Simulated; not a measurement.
# S4Pr2, a composed functional: a self-consistent calculation at fixed positions

Program: an electronic-structure code (development build), plane waves with its own PAW datasets. The cell is a crystal's, with a point defect. It was generated, and needn't be a real material.

## Input

Lengths are in Å, energies in eV and positions fractional. Keys for the starting density, mixing and convergence are left out.

```yaml
crystal:
  lattice:
    - [4.100487, 0.026058, -0.06491]
    - [0.026058, 4.071483, -0.008287]
    - [-0.132431, -0.016907, 8.287864]
  atoms:
    - { symbol: S, position: [0.989993, 0.049837, 0.007984] }
    - { symbol: S, position: [0.535788, 0.506004, 0.009017] }
    - { symbol: S, position: [0.520741, 0.96527, 0.642569] }
    - { symbol: Pr, position: [0.9971, 0.504497, 0.373284] }
    - { symbol: S, position: [0.539574, 0.984794, 0.247702] }
    - { symbol: Pr, position: [0.010616, 0.55714, 0.745727] }
kpoints:
  mp_grid: { grid: [5, 5, 2], shift: [0.0, 0.0, 0.0] }
magnetization:
  spin_polarized: false
scf:
  occupations: { method: fermi_dirac }
  lower_state_search: standard
hamiltonian:
  pseudopotentials: { kind: paw }
  xc: { exchange: r2scan, correlation: pbe }
basis:
  ecutwfc: 500
```

## Result

- Free energy: -17522.1542 eV per cell, -2920.3590 eV per atom (its zero depends on the PAW datasets)
- Energy extrapolated to zero smearing: -17521.8711 eV per cell
- Valence electrons: 50
- k-points at the start of the run: 26
- Spin: not polarised

Electrons near each atom are the smooth valence density's integral over a sphere (radii in Å: S 1.32, Pr 1.40). The spheres may overlap, only waves up to 11 Å⁻¹ are summed, and the values aren't ionic charges.

| Atom | Electrons |
|---|---|
| S 1 | 5.13 |
| S 2 | 5.12 |
| S 3 | 5.33 |
| Pr 4 | 10.32 |
| S 5 | 5.30 |
| Pr 6 | 10.41 |

Long-wave Fourier components of the smooth valence density, as its integral over the cell times exp(-iG·r), in electrons:

| h k l | d, Å | Re | Im |
|---|---|---|---|
| 0 0 1 | 8.285 | -0.68 | 1.50 |
| 0 0 2 | 4.142 | -5.23 | 2.88 |
| 1 0 0 | 4.099 | 7.98 | 2.25 |
| 0 1 0 | 4.071 | -7.51 | 3.25 |
| 1 0 -1 | 3.721 | -4.07 | -2.22 |
| 0 1 -1 | 3.659 | 5.51 | 0.76 |
| 0 1 1 | 3.648 | 0.12 | -4.07 |
| 1 0 1 | 3.628 | -1.70 | 3.29 |
| 1 0 -2 | 2.961 | -2.58 | -7.41 |
| 0 1 -2 | 2.909 | 1.38 | 4.50 |
| 1 1 0 | 2.907 | -10.5 | 1.13 |
| 0 1 2 | 2.898 | 2.29 | -10.2 |
| 1 -1 0 | 2.870 | -10.2 | 0.35 |
| 1 0 2 | 2.868 | -2.00 | 7.62 |

This state isn't known to be the ground state.
